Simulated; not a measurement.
# Ti2Li2O4, PBE +U: a self-consistent calculation at fixed positions

Program: an electronic-structure code (development build), plane waves with its own PAW datasets. The cell is a known structure type with other elements put in, at an estimated volume. It was generated, and needn't be a real material.

## Input

Lengths are in Å, energies in eV and positions fractional. Keys for the starting density, mixing and convergence are left out.

```yaml
crystal:
  lattice:
    - [1.53465431, 2.65810175, 0.0]
    - [-3.0693066, 3.544136, 4.84449564]
    - [1.53465431, 0.88603425, 4.84449564]
  atoms:
    - { symbol: Ti, position: [0.0, 0.0, 0.0], spin: 0.3 }
    - { symbol: Ti, position: [0.5, 0.5, 0.5], spin: 0.3 }
    - { symbol: Li, position: [0.25, 0.25, 0.25] }
    - { symbol: Li, position: [0.75, 0.75, 0.75] }
    - { symbol: O, position: [0.125, 0.625, 0.125] }
    - { symbol: O, position: [0.625, 0.125, 0.625] }
    - { symbol: O, position: [0.375, 0.875, 0.375] }
    - { symbol: O, position: [0.875, 0.375, 0.875] }
kpoints:
  mp_grid: { grid: [6, 4, 5], shift: [0.0, 0.5, 0.0] }
magnetization:
  spin_polarized: true
scf:
  occupations: { method: fermi_dirac }
hamiltonian:
  pseudopotentials: { kind: paw }
  xc: pbe
  hubbard:
    projectors: all-electron-ortho-atomic
    sites: [{ species: Ti, l: d, u_eff: 4.9 }, { species: O, l: p, u_eff: 0.0 }]
    v: [{ species: [Ti, O], l: [d, p], v: 1.6, r_cut: 2.576 }]
basis:
  ecutwfc: 420
```

## Result

- Free energy: -7685.1090 eV per cell, -960.6386 eV per atom (its zero depends on the PAW datasets)
- Energy extrapolated to zero smearing: -7685.1090 eV per cell
- Valence electrons: 54
- k-points at the start of the run: 60 (the crystal's symmetry wasn't imposed)
- Spin: collinear
- Total spin moment of the cell: about 2.0 μB

Electrons near each atom are the smooth valence density's integral over a sphere (radii in Å: Ti 1.40, Li 1.40, O 0.95). The spheres may overlap, only waves up to 11 Å⁻¹ are summed, and the values aren't ionic charges. The spin moments are the program's own, from other spheres that don't overlap.

| Atom | Electrons | Spin moment, μB |
|---|---|---|
| Ti 1 | 11.10 | 0.74 |
| Ti 2 | 11.10 | 0.74 |
| Li 3 | 3.25 | 0.00 |
| Li 4 | 3.25 | 0.00 |
| O 5 | 5.70 | 0.01 |
| O 6 | 5.70 | 0.01 |
| O 7 | 5.70 | 0.01 |
| O 8 | 5.70 | 0.01 |

Long-wave Fourier components of the smooth valence density, as its integral over the cell times exp(-iG·r), in electrons:

| h k l | d, Å | Re | Im |
|---|---|---|---|
| 0 1 1 | 4.845 | 14.3 | 0.00 |
| 1 1 1 | 2.926 | 0.07 | 0.00 |
| 1 0 0 | 2.926 | -0.07 | 0.00 |
| 1 1 0 | 2.615 | 9.39 | 0.00 |
| 1 0 1 | 2.615 | 9.39 | 0.00 |
| 0 2 0 | 2.615 | 9.32 | 0.00 |
| 1 2 1 | 2.496 | 0.06 | 0.00 |
| 1 -1 0 | 2.496 | 0.06 | 0.00 |
| 0 1 -1 | 2.496 | -0.04 | 0.00 |
| 0 2 2 | 2.422 | 0.30 | 0.00 |
| 1 2 2 | 2.225 | 0.22 | 0.00 |
| 1 -1 -1 | 2.225 | -0.22 | 0.00 |
| 1 0 -1 | 2.145 | 27.0 | 0.00 |
| 1 1 2 | 2.145 | 27.0 | 0.00 |

This state isn't known to be the ground state.
